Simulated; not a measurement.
# LaCu2, r2SCAN: a self-consistent calculation at fixed positions

Program: an electronic-structure code (development build), plane waves with its own PAW datasets. The cell is strained, with displaced atoms. It was generated, and needn't be a real material.

## Input

Lengths are in Å, energies in eV and positions fractional. Keys for the starting density, mixing and convergence are left out.

```yaml
crystal:
  lattice:
    - [2.190054, 3.753495, 0.00437]
    - [-2.17679, 3.745837, -0.00972]
    - [0.012384, -0.002715, 3.826486]
  atoms:
    - { symbol: La, position: [0.969558, 0.06653, 0.024221] }
    - { symbol: Cu, position: [0.34923, 0.42514, 0.541874] }
    - { symbol: Cu, position: [0.653953, 0.694037, 0.444826] }
kpoints:
  mp_grid: { grid: [5, 5, 5], shift: [0.5, 0.5, 0.5] }
magnetization:
  spin_polarized: false
scf:
  occupations: { method: fermi_dirac }
  lower_state_search: "off"
hamiltonian:
  pseudopotentials: { kind: paw }
  xc: r2scan
basis:
  ecutwfc: 500
```

## Result

- Free energy: -19527.3103 eV per cell, -6509.1034 eV per atom (its zero depends on the PAW datasets)
- Energy extrapolated to zero smearing: -19527.2804 eV per cell
- Valence electrons: 49
- k-points at the start of the run: 63
- Spin: not polarised

Electrons near each atom are the smooth valence density's integral over a sphere (radii in Å: La 1.40, Cu 1.40). The spheres may overlap, only waves up to 11 Å⁻¹ are summed, and the values aren't ionic charges.

| Atom | Electrons |
|---|---|
| La 1 | 8.20 |
| Cu 2 | 18.67 |
| Cu 3 | 18.69 |

Long-wave Fourier components of the smooth valence density, as its integral over the cell times exp(-iG·r), in electrons:

| h k l | d, Å | Re | Im |
|---|---|---|---|
| 0 0 1 | 3.826 | -25.0 | -2.15 |
| 1 0 0 | 3.779 | -13.0 | 1.25 |
| 0 1 0 | 3.768 | -14.7 | 5.51 |
| 1 1 0 | 3.750 | -1.39 | 1.49 |
| 1 0 1 | 2.696 | 25.2 | 0.82 |
| 0 1 -1 | 2.693 | 13.5 | -5.41 |
| 1 0 -1 | 2.682 | 11.4 | 0.64 |
| 1 1 -1 | 2.680 | 16.0 | -6.08 |
| 0 1 1 | 2.676 | 25.0 | -9.43 |
| 1 1 1 | 2.676 | 1.05 | -0.51 |
| 1 -1 0 | 2.183 | 24.0 | 9.65 |
| 2 1 0 | 2.173 | 22.5 | -8.66 |
| 1 2 0 | 2.166 | 16.8 | -15.7 |
| 0 0 2 | 1.913 | 19.0 | 1.18 |

This state isn't known to be the ground state.
